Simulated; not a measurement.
# In3Tm3Pt3, PBE: a self-consistent calculation at fixed positions

Program: an electronic-structure code (development build), plane waves with its own PAW datasets. The cell is a known structure type with other elements put in, at an estimated volume. It was generated, and needn't be a real material.

## Input

Lengths are in Å, energies in eV and positions fractional. Keys for the starting density, mixing and convergence are left out.

```yaml
crystal:
  lattice:
    - [3.769614, 6.529161, 0.0]
    - [-3.769614, 6.529161, 0.0]
    - [0.0, 0.0, 3.829292]
  symmetry: { detect: false, time_reversal: true }
  atoms:
    - { symbol: In, position: [0.245, 0.755, 0.0] }
    - { symbol: In, position: [0.755, 0.0, 0.0] }
    - { symbol: In, position: [0.0, 0.245, 0.0] }
    - { symbol: Tm, position: [0.585, 0.415, 0.5], spin: 2.0 }
    - { symbol: Tm, position: [0.415, 0.0, 0.5], spin: 2.0 }
    - { symbol: Tm, position: [0.0, 0.585, 0.5], spin: 2.0 }
    - { symbol: Pt, position: [0.3333, 0.3334, 0.0] }
    - { symbol: Pt, position: [0.6667, 0.6666, 0.0] }
    - { symbol: Pt, position: [0.0, 0.0, 0.5] }
kpoints:
  mp_grid: { grid: [3, 3, 5], shift: [0.0, 0.0, 0.5] }
magnetization:
  spin_polarized: true
scf:
  occupations: { method: cold, width: 0.2628 }
hamiltonian:
  pseudopotentials: { kind: paw }
  xc: pbe
basis:
  ecutwfc: 420
```

## Result

- Free energy: -93105.0114 eV per cell, -10345.0013 eV per atom (its zero depends on the PAW datasets)
- Energy extrapolated to zero smearing: -93104.9439 eV per cell
- Valence electrons: 162
- k-points at the start of the run: 23
- Spin: collinear
- Total spin moment of the cell: about 4.5 μB

Electrons near each atom are the smooth valence density's integral over a sphere (radii in Å: In 1.40, Tm 1.40, Pt 1.40). The spheres may overlap, only waves up to 11 Å⁻¹ are summed, and the values aren't ionic charges. The spin moments are the program's own, from other spheres that don't overlap.

| Atom | Electrons | Spin moment, μB |
|---|---|---|
| In 1 | 11.67 | 0.00 |
| In 2 | 11.67 | 0.00 |
| In 3 | 11.67 | 0.00 |
| Tm 4 | 20.88 | 1.44 |
| Tm 5 | 20.88 | 1.44 |
| Tm 6 | 20.88 | 1.44 |
| Pt 7 | 17.01 | 0.02 |
| Pt 8 | 17.01 | 0.02 |
| Pt 9 | 17.29 | 0.01 |

Long-wave Fourier components of the smooth valence density, as its integral over the cell times exp(-iG·r), in electrons:

| h k l | d, Å | Re | Im |
|---|---|---|---|
| 0 1 0 | 6.529 | -2.97 | 0.00 |
| 1 0 0 | 6.529 | -2.95 | 0.00 |
| 1 1 0 | 6.529 | -2.95 | 0.00 |
| 0 0 1 | 3.829 | -12.8 | 0.00 |
| 1 -1 0 | 3.770 | 8.70 | -16.0 |
| 1 2 0 | 3.770 | 8.70 | -16.0 |
| 2 1 0 | 3.770 | 8.70 | 16.0 |
| 0 1 1 | 3.303 | -3.09 | 0.00 |
| 0 1 -1 | 3.303 | -3.09 | 0.00 |
| 1 0 1 | 3.303 | -3.08 | 0.00 |
| 1 0 -1 | 3.303 | -3.08 | 0.00 |
| 1 1 1 | 3.303 | -3.08 | 0.00 |
| 1 1 -1 | 3.303 | -3.08 | 0.00 |
| 0 2 0 | 3.265 | 24.3 | 0.00 |

A later search on this cell and these settings reached a state 7.8 meV per atom lower, so the state above isn't the ground state. An open f shell has many self-consistent states, and a run often ends in a higher one.
